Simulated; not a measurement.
# PbNiF6P, a composed functional +U: a self-consistent calculation at fixed positions

Program: an electronic-structure code (development build), plane waves with its own PAW datasets. The cell is a crystal's, with a point defect. It was generated, and needn't be a real material.

## Input

Lengths are in Å, energies in eV and positions fractional. Keys for the starting density, mixing and convergence are left out.

```yaml
crystal:
  lattice:
    - [2.743864, 4.755131, 0.007562]
    - [-2.737811, 4.751636, 0.003766]
    - [0.001382, -3.16306, 4.898975]
  atoms:
    - { symbol: Pb, position: [0.497994, 0.504556, 0.494829] }
    - { symbol: Ni, position: [0.992088, 0.992634, 0.99862] }
    - { symbol: F, position: [0.250639, 0.61442, 0.764603] }
    - { symbol: F, position: [0.895091, 0.250823, 0.754973] }
    - { symbol: F, position: [0.621991, 0.888498, 0.745857] }
    - { symbol: F, position: [0.771877, 0.377074, 0.24083] }
    - { symbol: F, position: [0.111214, 0.753878, 0.234226] }
    - { symbol: F, position: [0.384096, 0.103544, 0.233411] }
    - { symbol: P, position: [0.317907, 0.260167, 0.877284] }
kpoints:
  mp_grid: { grid: [4, 4, 4], shift: [0.0, 0.5, 0.5] }
magnetization:
  spin_polarized: false
scf:
  occupations: { method: fermi_dirac }
  lower_state_search: "off"
hamiltonian:
  pseudopotentials: { kind: paw }
  xc:
    exchange: { pbe: { weight: 1.0, kappa: 0.664, mu: 0.1892 } }
    correlation: pbesol
  hubbard:
    projectors: all-electron-ortho-atomic
    sites: [{ species: Ni, l: d, u_eff: 1.68 }]
basis:
  ecutwfc: 420
```

## Result

- Free energy: -23281.5285 eV per cell, -2586.8365 eV per atom (its zero depends on the PAW datasets)
- Energy extrapolated to zero smearing: -23281.4094 eV per cell
- Valence electrons: 79
- k-points at the start of the run: 32
- Spin: not polarised

Electrons near each atom are the smooth valence density's integral over a sphere (radii in Å: Pb 1.40, Ni 1.38, F 0.96, P 1.39). The spheres may overlap, only waves up to 11 Å⁻¹ are summed, and the values aren't ionic charges.

| Atom | Electrons |
|---|---|
| Pb 1 | 12.12 |
| Ni 2 | 17.45 |
| F 3 | 6.67 |
| F 4 | 6.67 |
| F 5 | 6.72 |
| F 6 | 6.67 |
| F 7 | 6.68 |
| F 8 | 6.66 |
| P 9 | 3.98 |

Eigenvalues of the Hubbard occupation matrices (for one spin):

- Ni 2 3d: 0.62 0.70 0.99 0.99 0.99

Long-wave Fourier components of the smooth valence density, as its integral over the cell times exp(-iG·r), in electrons:

| h k l | d, Å | Re | Im |
|---|---|---|---|
| 0 0 1 | 4.903 | 9.78 | 1.65 |
| 1 0 0 | 4.524 | 5.67 | -2.03 |
| 1 1 -1 | 4.520 | 6.13 | 4.83 |
| 0 1 0 | 4.517 | 5.87 | -1.85 |
| 1 1 0 | 3.996 | 25.4 | 1.77 |
| 0 1 -1 | 3.988 | 25.9 | -1.02 |
| 1 0 -1 | 3.987 | 26.1 | -0.95 |
| 1 0 1 | 2.911 | 17.9 | -1.53 |
| 0 1 1 | 2.907 | 17.9 | -0.75 |
| 1 1 -2 | 2.905 | 18.5 | 1.24 |
| 2 1 -1 | 2.745 | 7.07 | 2.62 |
| 1 2 -1 | 2.742 | 5.38 | 2.30 |
| 1 -1 0 | 2.741 | 5.64 | 0.68 |
| 1 1 1 | 2.504 | 5.10 | 1.38 |

This state isn't known to be the ground state.
